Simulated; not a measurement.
# Rh2Tm2, PBE: a self-consistent calculation at fixed positions

Program: an electronic-structure code (development build), plane waves with its own PAW datasets. The cell is a known structure type with other elements put in, at an estimated volume. It was generated, and needn't be a real material.

## Input

Lengths are in Å, energies in eV and positions fractional. Keys for the starting density, mixing and convergence are left out.

```yaml
crystal:
  lattice:
    - [4.676092, 0.0, 0.0]
    - [0.0, 4.676092, 0.0]
    - [0.0, 0.0, 3.758354]
  atoms:
    - { symbol: Rh, position: [0.0, 0.0, 0.0] }
    - { symbol: Tm, position: [0.0, 0.5, 0.5] }
    - { symbol: Tm, position: [0.5, 0.0, 0.5] }
    - { symbol: Rh, position: [0.5, 0.5, 0.0] }
kpoints:
  mp_grid: { grid: [4, 4, 5], shift: [0.5, 0.5, 0.0] }
magnetization:
  spin_polarized: false
scf:
  occupations: { method: fermi_dirac, width: 0.0292 }
  lower_state_search: "off"
hamiltonian:
  pseudopotentials: { kind: paw }
  xc: pbe
basis:
  ecutwfc: 420
```

## Result

- Free energy: -38630.3481 eV per cell, -9657.5870 eV per atom (its zero depends on the PAW datasets)
- Energy extrapolated to zero smearing: -38630.2864 eV per cell
- Valence electrons: 80
- k-points at the start of the run: 9
- Spin: not polarised

Electrons near each atom are the smooth valence density's integral over a sphere (radii in Å: Rh 1.40, Tm 1.40). The spheres may overlap, only waves up to 11 Å⁻¹ are summed, and the values aren't ionic charges.

| Atom | Electrons |
|---|---|
| Rh 1 | 16.13 |
| Tm 2 | 21.00 |
| Tm 3 | 21.00 |
| Rh 4 | 16.13 |

Long-wave Fourier components of the smooth valence density, as the integral over the cell of the density times exp(-iG·r), in electrons:

| h k l | d, Å | Re | Im |
|---|---|---|---|
| 0 0 1 | 3.758 | -10.1 | 0.00 |
| 1 1 0 | 3.307 | -10.1 | 0.00 |
| 1 -1 0 | 3.307 | -10.1 | 0.00 |
| 1 1 1 | 2.482 | 45.6 | 0.00 |
| 1 1 -1 | 2.482 | 45.6 | 0.00 |
| 1 -1 1 | 2.482 | 45.6 | 0.00 |
| 1 -1 -1 | 2.482 | 45.6 | 0.00 |
| 0 2 0 | 2.338 | 43.2 | 0.00 |
| 2 0 0 | 2.338 | 43.2 | 0.00 |
| 0 2 1 | 1.985 | -9.98 | 0.00 |
| 0 2 -1 | 1.985 | -9.98 | 0.00 |
| 2 0 1 | 1.985 | -9.98 | 0.00 |
| 2 0 -1 | 1.985 | -9.98 | 0.00 |
| 0 0 2 | 1.879 | 33.7 | 0.00 |

This state isn't known to be the ground state. Spin polarisation was switched off, and a magnetic state may lie much lower.
